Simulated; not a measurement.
# Fe2Si2F6, PBE: a self-consistent calculation at fixed positions

Program: an electronic-structure code (development build), plane waves with its own PAW datasets. The cell is a slab in vacuum. It was generated, and needn't be a real material.

## Input

Lengths are in Å, energies in eV and positions fractional. Keys for the starting density, mixing and convergence are left out.

```yaml
crystal:
  lattice:
    - [5.337714, 0.0, 0.0]
    - [-0.028603, -6.399262, 0.0]
    - [0.0, 0.0, 12.134972]
  atoms:
    - { symbol: Fe, position: [0.458061, 0.680457, 0.291044] }
    - { symbol: Fe, position: [0.952726, 0.182951, 0.293724] }
    - { symbol: Si, position: [0.945314, 0.623612, 0.131967] }
    - { symbol: Si, position: [0.440535, 0.108694, 0.13139] }
    - { symbol: F, position: [0.216531, 0.60719, 0.130493] }
    - { symbol: F, position: [0.806121, 0.512746, 0.225477] }
    - { symbol: F, position: [0.808575, 0.704656, 0.033794] }
    - { symbol: F, position: [0.170267, 0.108995, 0.130135] }
    - { symbol: F, position: [0.579693, 0.209848, 0.041145] }
    - { symbol: F, position: [0.578796, 0.004942, 0.224563] }
kpoints:
  mp_grid: { grid: [4, 3, 1], shift: [0.5, 0.5, 0.0] }
magnetization:
  spin_polarized: false
scf:
  occupations: { method: fermi_dirac }
  lower_state_search: "off"
hamiltonian:
  pseudopotentials: { kind: paw }
  xc: pbe
basis:
  ecutwfc: 420
```

## Result

- Free energy: -15068.3767 eV per cell, -1506.8377 eV per atom (its zero depends on the PAW datasets)
- Energy extrapolated to zero smearing: -15067.9412 eV per cell
- Valence electrons: 82
- k-points at the start of the run: 6
- Spin: not polarised

Electrons near each atom are the smooth valence density's integral over a sphere (radii in Å: Fe 1.40, Si 1.40, F 0.96). The spheres may overlap, only waves up to 11 Å⁻¹ are summed, and the values aren't ionic charges.

| Atom | Electrons |
|---|---|
| Fe 1 | 14.95 |
| Fe 2 | 14.92 |
| Si 3 | 8.77 |
| Si 4 | 9.15 |
| F 5 | 6.88 |
| F 6 | 6.83 |
| F 7 | 6.84 |
| F 8 | 6.88 |
| F 9 | 6.85 |
| F 10 | 6.84 |

Long-wave Fourier components of the smooth valence density, as its integral over the cell times exp(-iG·r), in electrons:

| h k l | d, Å | Re | Im |
|---|---|---|---|
| 0 0 1 | 12.135 | 21.6 | -62.3 |
| 0 1 0 | 6.399 | -0.25 | 0.35 |
| 0 0 2 | 6.067 | -27.2 | -13.7 |
| 0 1 1 | 5.660 | 0.00 | 0.50 |
| 0 1 -1 | 5.660 | -0.21 | 0.31 |
| 1 0 0 | 5.338 | -2.43 | 6.59 |
| 1 0 1 | 4.886 | 1.59 | 3.19 |
| 1 0 -1 | 4.886 | -3.47 | 0.78 |
| 0 1 2 | 4.403 | 0.16 | -0.42 |
| 0 1 -2 | 4.403 | -0.04 | -0.08 |
| 1 -1 0 | 4.108 | -3.04 | 13.0 |
| 1 1 0 | 4.090 | 3.06 | -15.0 |
| 0 0 3 | 4.045 | 10.3 | 11.6 |
| 1 0 2 | 4.008 | -4.73 | -0.97 |

This state isn't known to be the ground state.
